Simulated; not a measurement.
# Hf2C2O6, PBE: a self-consistent calculation at fixed positions

Program: an electronic-structure code (development build), plane waves with its own PAW datasets. The cell is a known structure type with other elements put in, at an estimated volume. It was generated, and needn't be a real material.

## Input

Lengths are in Å, energies in eV and positions fractional. Keys for the starting density, mixing and convergence are left out.

```yaml
crystal:
  lattice:
    - [2.343158, 4.058466, 0.0]
    - [-2.343158, 4.058466, 0.0]
    - [-2.343158, 1.352818, 4.557188]
  atoms:
    - { symbol: Hf, position: [0.0, 0.0, 0.0] }
    - { symbol: Hf, position: [0.5, 0.0, 0.5] }
    - { symbol: C, position: [0.25, 0.5, 0.75] }
    - { symbol: C, position: [0.75, 0.5, 0.25] }
    - { symbol: O, position: [0.5385, 0.2115, 0.75] }
    - { symbol: O, position: [0.25, 0.7885, 0.75] }
    - { symbol: O, position: [0.9615, 0.5, 0.75] }
    - { symbol: O, position: [0.4615, 0.7885, 0.25] }
    - { symbol: O, position: [0.75, 0.2115, 0.25] }
    - { symbol: O, position: [0.0385, 0.5, 0.25] }
kpoints:
  mp_grid: { grid: [5, 5, 4], shift: [0.0, 0.0, 0.5] }
magnetization:
  spin_polarized: false
scf:
  occupations: { method: fermi_dirac }
  lower_state_search: "off"
hamiltonian:
  pseudopotentials: { kind: paw }
  xc: pbe
basis:
  ecutwfc: 420
```

## Result

- Free energy: -35345.8705 eV per cell, -3534.5871 eV per atom (its zero depends on the PAW datasets)
- Energy extrapolated to zero smearing: -35345.8052 eV per cell
- Valence electrons: 96
- k-points at the start of the run: 30
- Spin: not polarised

Electrons near each atom are the smooth valence density's integral over a sphere (radii in Å: Hf 1.40, C 1.06, O 0.95). The spheres may overlap, only waves up to 11 Å⁻¹ are summed, and the values aren't ionic charges.

| Atom | Electrons |
|---|---|
| Hf 1 | 24.94 |
| Hf 2 | 24.94 |
| C 3 | 5.43 |
| C 4 | 5.43 |
| O 5 | 6.06 |
| O 6 | 6.06 |
| O 7 | 6.06 |
| O 8 | 6.06 |
| O 9 | 6.06 |
| O 10 | 6.06 |

Long-wave Fourier components of the smooth valence density, as its integral over the cell times exp(-iG·r), in electrons:

| h k l | d, Å | Re | Im |
|---|---|---|---|
| 0 1 0 | 3.490 | 28.1 | 0.00 |
| 1 0 -1 | 3.490 | 28.1 | 0.00 |
| 1 1 1 | 3.490 | 28.1 | 0.00 |
| 0 1 2 | 2.614 | 39.3 | 0.00 |
| 1 0 1 | 2.614 | 39.3 | 0.00 |
| 1 1 -1 | 2.614 | 39.3 | 0.00 |
| 1 -1 -1 | 2.343 | 22.0 | 0.00 |
| 1 2 1 | 2.343 | 22.0 | 0.00 |
| 2 1 0 | 2.343 | 22.0 | 0.00 |
| 0 0 2 | 2.279 | 4.31 | 0.00 |
| 1 2 0 | 2.084 | 15.7 | 0.00 |
| 1 -1 0 | 2.084 | -15.7 | 0.00 |
| 1 -1 -2 | 2.084 | 15.7 | 0.00 |
| 1 2 2 | 2.084 | -15.7 | 0.00 |

This state isn't known to be the ground state.
